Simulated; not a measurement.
# Mn4Eu2Ge2Ni, a composed functional +U: a self-consistent calculation at fixed positions

Program: an electronic-structure code (development build), plane waves with its own PAW datasets. The cell is a known structure type with other elements put in, at an estimated volume. It was generated, and needn't be a real material.

## Input

Lengths are in Å, energies in eV and positions fractional. Keys for the starting density, mixing and convergence are left out.

```yaml
crystal:
  lattice:
    - [0.0, 4.248054, 0.0]
    - [4.248054, 0.0, 0.0]
    - [2.12402649, 2.12402649, -9.93724651]
  atoms:
    - { symbol: Mn, position: [0.0672, 0.5672, 0.8656] }
    - { symbol: Mn, position: [0.5672, 0.0672, 0.8656] }
    - { symbol: Mn, position: [0.9328, 0.4328, 0.1344] }
    - { symbol: Mn, position: [0.4328, 0.9328, 0.1344] }
    - { symbol: Eu, position: [0.1864, 0.1864, 0.6272] }
    - { symbol: Eu, position: [0.8136, 0.8136, 0.3728] }
    - { symbol: Ge, position: [0.3383, 0.3383, 0.3234] }
    - { symbol: Ge, position: [0.6617, 0.6617, 0.6766] }
    - { symbol: Ni, position: [0.0, 0.0, 0.0] }
kpoints:
  mp_grid: { grid: [4, 4, 2], shift: [0.0, 0.0, 0.5] }
magnetization:
  spin_polarized: false
scf:
  occupations: { method: fermi_dirac }
hamiltonian:
  pseudopotentials: { kind: paw }
  xc:
    exchange: { pbe: { weight: 1.0, kappa: 0.793, mu: 0.2634 } }
    correlation: { pbe: { weight: 1.0, beta: 0.0542 } }
  hubbard:
    projectors: atomic
    sites:
      - { species: Eu, l: f, u: 4.72, j: 0.8 }
      - { species: Mn, l: d, u: 6.09, j: 0.65 }
      - { species: Ni, l: d, u: 5.26, j: 0.46 }
basis:
  ecutwfc: 420
```

## Result

- Free energy: -47771.0903 eV per cell, -5307.8989 eV per atom (its zero depends on the PAW datasets)
- Energy extrapolated to zero smearing: -47770.9839 eV per cell
- Valence electrons: 140
- k-points at the start of the run: 16 (the crystal's symmetry wasn't imposed)
- Spin: not polarised

Electrons near each atom are the smooth valence density's integral over a sphere (radii in Å: Mn 1.40, Eu 1.40, Ge 1.40, Ni 1.38). The spheres may overlap, only waves up to 11 Å⁻¹ are summed, and the values aren't ionic charges.

| Atom | Electrons |
|---|---|
| Mn 1 | 14.22 |
| Mn 2 | 14.22 |
| Mn 3 | 14.22 |
| Mn 4 | 14.22 |
| Eu 5 | 14.68 |
| Eu 6 | 14.68 |
| Ge 7 | 13.05 |
| Ge 8 | 13.05 |
| Ni 9 | 17.95 |

Eigenvalues of the Hubbard occupation matrices (for one spin):

- Mn 1 3d: 0.08 0.09 0.93 0.94 0.97
- Mn 2 3d: 0.08 0.09 0.93 0.94 0.97
- Mn 3 3d: 0.08 0.09 0.93 0.94 0.97
- Mn 4 3d: 0.08 0.09 0.93 0.94 0.97
- Eu 5 4f: 0.01 0.02 0.02 0.04 1.00 1.00 1.00
- Eu 6 4f: 0.01 0.02 0.02 0.04 1.00 1.00 1.00
- Ni 9 3d: 0.93 0.93 0.93 0.94 0.94

Long-wave Fourier components of the smooth valence density, as its integral over the cell times exp(-iG·r), in electrons:

| h k l | d, Å | Re | Im |
|---|---|---|---|
| 0 0 1 | 9.937 | 21.7 | 0.00 |
| 0 0 2 | 4.969 | -5.28 | 0.00 |
| 0 1 0 | 4.154 | 13.0 | 0.00 |
| 1 0 0 | 4.154 | 13.0 | 0.00 |
| 0 1 1 | 4.154 | 13.0 | 0.01 |
| 1 0 1 | 4.154 | 13.0 | 0.00 |
| 0 1 -1 | 3.576 | 15.6 | 0.00 |
| 1 0 -1 | 3.576 | 15.6 | 0.00 |
| 0 1 2 | 3.576 | 15.6 | 0.01 |
| 1 0 2 | 3.576 | 15.6 | -0.01 |
| 0 0 3 | 3.312 | 13.7 | 0.00 |
| 1 -1 0 | 3.004 | 10.5 | 0.01 |
| 1 1 1 | 3.004 | 10.5 | 0.00 |
| 0 1 -2 | 2.902 | 23.4 | 0.01 |

This state isn't known to be the ground state.
